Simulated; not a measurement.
# Sc8Au8, PBE: a self-consistent calculation at fixed positions

Program: an electronic-structure code (development build), plane waves with its own PAW datasets. The cell is strained, with displaced atoms. It was generated, and needn't be a real material.

## Input

Lengths are in Å, energies in eV and positions fractional. Keys for the starting density, mixing and convergence are left out.

```yaml
crystal:
  lattice:
    - [6.771051, -0.074858, -0.001961]
    - [-0.074858, 6.669699, 0.025235]
    - [-0.001961, 0.025235, 6.731255]
  atoms:
    - { symbol: Sc, position: [0.285335, 0.250893, 0.274267] }
    - { symbol: Sc, position: [0.256013, 0.233976, 0.739417] }
    - { symbol: Sc, position: [0.268589, 0.73988, 0.230356] }
    - { symbol: Sc, position: [0.245476, 0.770071, 0.76128] }
    - { symbol: Sc, position: [0.742394, 0.25641, 0.250373] }
    - { symbol: Sc, position: [0.743526, 0.244314, 0.728467] }
    - { symbol: Sc, position: [0.733239, 0.726164, 0.230738] }
    - { symbol: Sc, position: [0.770089, 0.738707, 0.726037] }
    - { symbol: Au, position: [0.991365, 0.96323, 0.013185] }
    - { symbol: Au, position: [0.987939, 0.013054, 0.47675] }
    - { symbol: Au, position: [0.049628, 0.515598, 0.002737] }
    - { symbol: Au, position: [0.016277, 0.492809, 0.522186] }
    - { symbol: Au, position: [0.518374, 0.003391, 0.994773] }
    - { symbol: Au, position: [0.483243, 0.023478, 0.502254] }
    - { symbol: Au, position: [0.493945, 0.484582, 0.98031] }
    - { symbol: Au, position: [0.481595, 0.494856, 0.528951] }
kpoints:
  mp_grid: { grid: [3, 3, 3], shift: [0.5, 0.5, 0.5] }
magnetization:
  spin_polarized: false
scf:
  occupations: { method: fermi_dirac }
  lower_state_search: "off"
hamiltonian:
  pseudopotentials: { kind: paw }
  xc: pbe
basis:
  ecutwfc: 420
```

## Result

- Free energy: -122292.8907 eV per cell, -7643.3057 eV per atom (its zero depends on the PAW datasets)
- Energy extrapolated to zero smearing: -122292.6987 eV per cell
- Valence electrons: 240
- k-points at the start of the run: 14
- Spin: not polarised

Electrons near each atom are the smooth valence density's integral over a sphere (radii in Å: Sc 1.40, Au 1.40). The spheres may overlap, only waves up to 11 Å⁻¹ are summed, and the values aren't ionic charges.

| Atom | Electrons |
|---|---|
| Sc 1 | 9.67 |
| Sc 2 | 9.69 |
| Sc 3 | 9.61 |
| Sc 4 | 9.64 |
| Sc 5 | 9.53 |
| Sc 6 | 9.58 |
| Sc 7 | 9.52 |
| Sc 8 | 9.54 |
| Au 9 | 17.94 |
| Au 10 | 17.94 |
| Au 11 | 17.96 |
| Au 12 | 17.96 |
| Au 13 | 17.97 |
| Au 14 | 18.05 |
| Au 15 | 18.00 |
| Au 16 | 18.03 |

Long-wave Fourier components of the smooth valence density, as its integral over the cell times exp(-iG·r), in electrons:

| h k l | d, Å | Re | Im |
|---|---|---|---|
| 1 0 0 | 6.770 | -4.59 | -7.12 |
| 0 0 1 | 6.731 | -1.38 | 4.21 |
| 0 1 0 | 6.668 | -1.17 | -1.84 |
| 1 -1 0 | 4.804 | 0.40 | -2.41 |
| 1 0 -1 | 4.774 | -1.88 | 2.15 |
| 1 0 1 | 4.772 | 0.61 | -2.46 |
| 0 1 1 | 4.755 | 0.09 | 6.84 |
| 0 1 -1 | 4.720 | -0.86 | 17.9 |
| 1 1 0 | 4.699 | 0.99 | 17.6 |
| 1 -1 -1 | 3.921 | -4.71 | 1.05 |
| 1 -1 1 | 3.900 | -0.13 | -1.54 |
| 1 1 1 | 3.862 | 2.45 | 7.46 |
| 1 1 -1 | 3.844 | 3.82 | 11.1 |
| 2 0 0 | 3.385 | 45.3 | 0.67 |

This state isn't known to be the ground state.
